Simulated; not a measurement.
# Cr2Cl4, a composed functional: a self-consistent calculation at fixed positions

Program: an electronic-structure code (development build), plane waves with its own PAW datasets. The cell matches entry 9009085 of the Crystallography Open Database, at 1.008 times its volume per atom.

## Input

Lengths are in Å, energies in eV and positions fractional. Keys for the starting density, mixing and convergence are left out.

```yaml
crystal:
  lattice:
    - [5.98952299, 0.0, 0.0]
    - [0.0, 6.64121196, 0.0]
    - [0.0, 0.0, 3.4970633]
  atoms:
    - { symbol: Cr, position: [0.0, 0.0, 0.0] }
    - { symbol: Cr, position: [0.5, 0.5, 0.5] }
    - { symbol: Cl, position: [0.278, 0.362, 0.0] }
    - { symbol: Cl, position: [0.722, 0.638, 0.0] }
    - { symbol: Cl, position: [0.778, 0.138, 0.5] }
    - { symbol: Cl, position: [0.222, 0.862, 0.5] }
kpoints:
  mp_grid: { grid: [3, 3, 5], shift: [0.5, 0.0, 0.0] }
magnetization:
  spin_polarized: false
scf:
  occupations: { method: fermi_dirac }
  lower_state_search: "off"
hamiltonian:
  pseudopotentials: { kind: paw }
  xc: { exchange: { rpbe: 0.83, slater: 0.17 }, correlation: lyp }
basis:
  ecutwfc: 420
```

## Result

- Free energy: -11038.1795 eV per cell, -1839.6966 eV per atom (its zero depends on the PAW datasets)
- Energy extrapolated to zero smearing: -11037.9094 eV per cell
- Valence electrons: 56
- k-points at the start of the run: 12
- Spin: not polarised

Electrons near each atom are the smooth valence density's integral over a sphere (radii in Å: Cr 1.40, Cl 1.28). The spheres may overlap, only waves up to 11 Å⁻¹ are summed, and the values aren't ionic charges.

| Atom | Electrons |
|---|---|
| Cr 1 | 13.10 |
| Cr 2 | 13.10 |
| Cl 3 | 6.25 |
| Cl 4 | 6.25 |
| Cl 5 | 6.25 |
| Cl 6 | 6.25 |

Long-wave Fourier components of the smooth valence density, as its integral over the cell times exp(-iG·r), in electrons:

| h k l | d, Å | Re | Im |
|---|---|---|---|
| 1 1 0 | 4.448 | 24.8 | 0.00 |
| 1 -1 0 | 4.448 | 24.8 | 0.00 |
| 0 2 0 | 3.321 | 17.4 | 0.00 |
| 0 1 1 | 3.094 | 9.53 | 0.00 |
| 0 1 -1 | 3.094 | 9.53 | 0.00 |
| 1 0 1 | 3.020 | 16.2 | 0.00 |
| 1 0 -1 | 3.020 | 16.2 | 0.00 |
| 2 0 0 | 2.995 | 5.71 | 0.00 |
| 1 2 0 | 2.904 | 13.0 | 0.00 |
| 1 -2 0 | 2.904 | -13.0 | 0.00 |
| 1 1 1 | 2.749 | -9.09 | 0.00 |
| 1 1 -1 | 2.749 | -9.09 | 0.00 |
| 1 -1 1 | 2.749 | 9.09 | 0.00 |
| 1 -1 -1 | 2.749 | 9.09 | 0.00 |

This state isn't known to be the ground state.
